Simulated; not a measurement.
# Fe4B4Gd2, PBE: a self-consistent calculation at fixed positions

Program: an electronic-structure code (development build), plane waves with its own PAW datasets. The cell is disordered. It was generated, and needn't be a real material.

## Input

Lengths are in Å, energies in eV and positions fractional. Keys for the starting density, mixing and convergence are left out.

```yaml
crystal:
  lattice:
    - [4.544216, -0.893134, 0.481918]
    - [0.170787, 5.929817, -0.116678]
    - [0.113116, 0.333027, 5.077819]
  atoms:
    - { symbol: Fe, position: [0.010954, 0.620786, 0.717595] }
    - { symbol: Fe, position: [0.956043, 0.263978, 0.50747] }
    - { symbol: Fe, position: [0.452547, 0.828513, 0.344674] }
    - { symbol: Fe, position: [0.497914, 0.562721, 0.724773] }
    - { symbol: B, position: [0.032477, 0.9112, 0.457558] }
    - { symbol: B, position: [0.960314, 0.685928, 0.212975] }
    - { symbol: B, position: [0.294351, 0.779349, 0.976038] }
    - { symbol: B, position: [0.687155, 0.917967, 0.665641] }
    - { symbol: Gd, position: [0.979873, 0.08145, 0.013217] }
    - { symbol: Gd, position: [0.515631, 0.382103, 0.232479] }
kpoints:
  mp_grid: { grid: [4, 3, 4], shift: [0.5, 0.5, 0.5] }
magnetization:
  spin_polarized: false
scf:
  occupations: { method: fermi_dirac }
  lower_state_search: "off"
hamiltonian:
  pseudopotentials: { kind: paw }
  xc: pbe
basis:
  ecutwfc: 420
```

## Result

- Free energy: -37191.8259 eV per cell, -3719.1826 eV per atom (its zero depends on the PAW datasets)
- Energy extrapolated to zero smearing: -37191.0038 eV per cell
- Valence electrons: 112
- k-points at the start of the run: 24
- Spin: not polarised

Electrons near each atom are the smooth valence density's integral over a sphere (radii in Å: Fe 1.40, B 1.15, Gd 1.40). The spheres may overlap, only waves up to 11 Å⁻¹ are summed, and the values aren't ionic charges.

| Atom | Electrons |
|---|---|
| Fe 1 | 15.99 |
| Fe 2 | 15.76 |
| Fe 3 | 15.94 |
| Fe 4 | 15.96 |
| B 5 | 2.99 |
| B 6 | 2.73 |
| B 7 | 2.86 |
| B 8 | 2.79 |
| Gd 9 | 16.13 |
| Gd 10 | 16.07 |

Long-wave Fourier components of the smooth valence density, as its integral over the cell times exp(-iG·r), in electrons:

| h k l | d, Å | Re | Im |
|---|---|---|---|
| 0 1 0 | 5.839 | -12.6 | 3.32 |
| 0 0 1 | 5.047 | -11.6 | 0.56 |
| 1 0 0 | 4.558 | 2.78 | 1.70 |
| 0 1 1 | 3.950 | -2.49 | -18.4 |
| 1 -1 0 | 3.936 | 6.31 | 15.2 |
| 0 1 -1 | 3.699 | 20.5 | 13.6 |
| 1 0 1 | 3.608 | 1.69 | 17.1 |
| 1 1 0 | 3.326 | 23.5 | -14.8 |
| 1 -1 1 | 3.199 | 14.6 | -8.94 |
| 1 0 -1 | 3.194 | 4.59 | -18.7 |
| 1 -1 -1 | 3.017 | 16.8 | -9.40 |
| 1 1 1 | 2.954 | 3.38 | 7.45 |
| 0 2 0 | 2.919 | -3.30 | -4.66 |
| 1 -2 0 | 2.676 | -8.86 | 27.9 |

This state isn't known to be the ground state.
